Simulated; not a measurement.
# Cl2, PBE: a self-consistent calculation at fixed positions

Program: an electronic-structure code (development build), plane waves with its own PAW datasets. The system is an isolated atom, molecule or cluster in a periodic box.

## Input

Lengths are in Å, energies in eV and positions fractional. Keys for the starting density, mixing and convergence are left out.

```yaml
crystal:
  lattice:
    - [8.426739, 0.0, 0.0]
    - [0.0, 8.412283, 0.0]
    - [0.0, 0.0, 9.988174]
  atoms:
    - { symbol: Cl, position: [0.523935, 0.505657, 0.875461] }
    - { symbol: Cl, position: [0.262569, 0.351543, 0.918567] }
kpoints:
  mp_grid: { grid: [1, 1, 1], shift: [0.0, 0.0, 0.0] }
magnetization:
  spin_polarized: false
scf:
  occupations: { method: fermi_dirac }
  lower_state_search: "off"
hamiltonian:
  pseudopotentials: { kind: paw }
  xc: pbe
basis:
  ecutwfc: 420
```

## Result

- Free energy: -2157.5013 eV per cell, -1078.7506 eV per atom (its zero depends on the PAW datasets)
- Energy extrapolated to zero smearing: -2157.4639 eV per cell
- Valence electrons: 14
- k-points at the start of the run: 1
- Spin: not polarised

Electrons near each atom are the smooth valence density's integral over a sphere (radii in Å: Cl 1.28). The spheres may overlap, only waves up to 11 Å⁻¹ are summed, and the values aren't ionic charges.

| Atom | Electrons |
|---|---|
| Cl 1 | 5.84 |
| Cl 2 | 5.84 |

Long-wave Fourier components of the smooth valence density, as its integral over the cell times exp(-iG·r), in electrons:

| h k l | d, Å | Re | Im |
|---|---|---|---|
| 0 0 1 | 9.988 | 10.3 | 7.79 |
| 1 0 0 | 8.427 | -6.86 | -5.45 |
| 0 1 0 | 8.412 | -10.2 | -4.89 |
| 1 0 1 | 6.441 | -2.31 | -8.94 |
| 1 0 -1 | 6.441 | -6.95 | -0.16 |
| 0 1 1 | 6.434 | -5.09 | -9.89 |
| 0 1 -1 | 6.434 | -9.50 | 1.91 |
| 1 1 0 | 5.954 | 1.38 | 2.84 |
| 1 -1 0 | 5.954 | 10.6 | 2.39 |
| 1 1 1 | 5.114 | -0.84 | 4.25 |
| 1 1 -1 | 5.114 | 1.34 | 0.69 |
| 1 -1 1 | 5.114 | 6.78 | 8.01 |
| 1 -1 -1 | 5.114 | 8.73 | -3.95 |
| 0 0 2 | 4.994 | 2.79 | 9.81 |

This state isn't known to be the ground state.
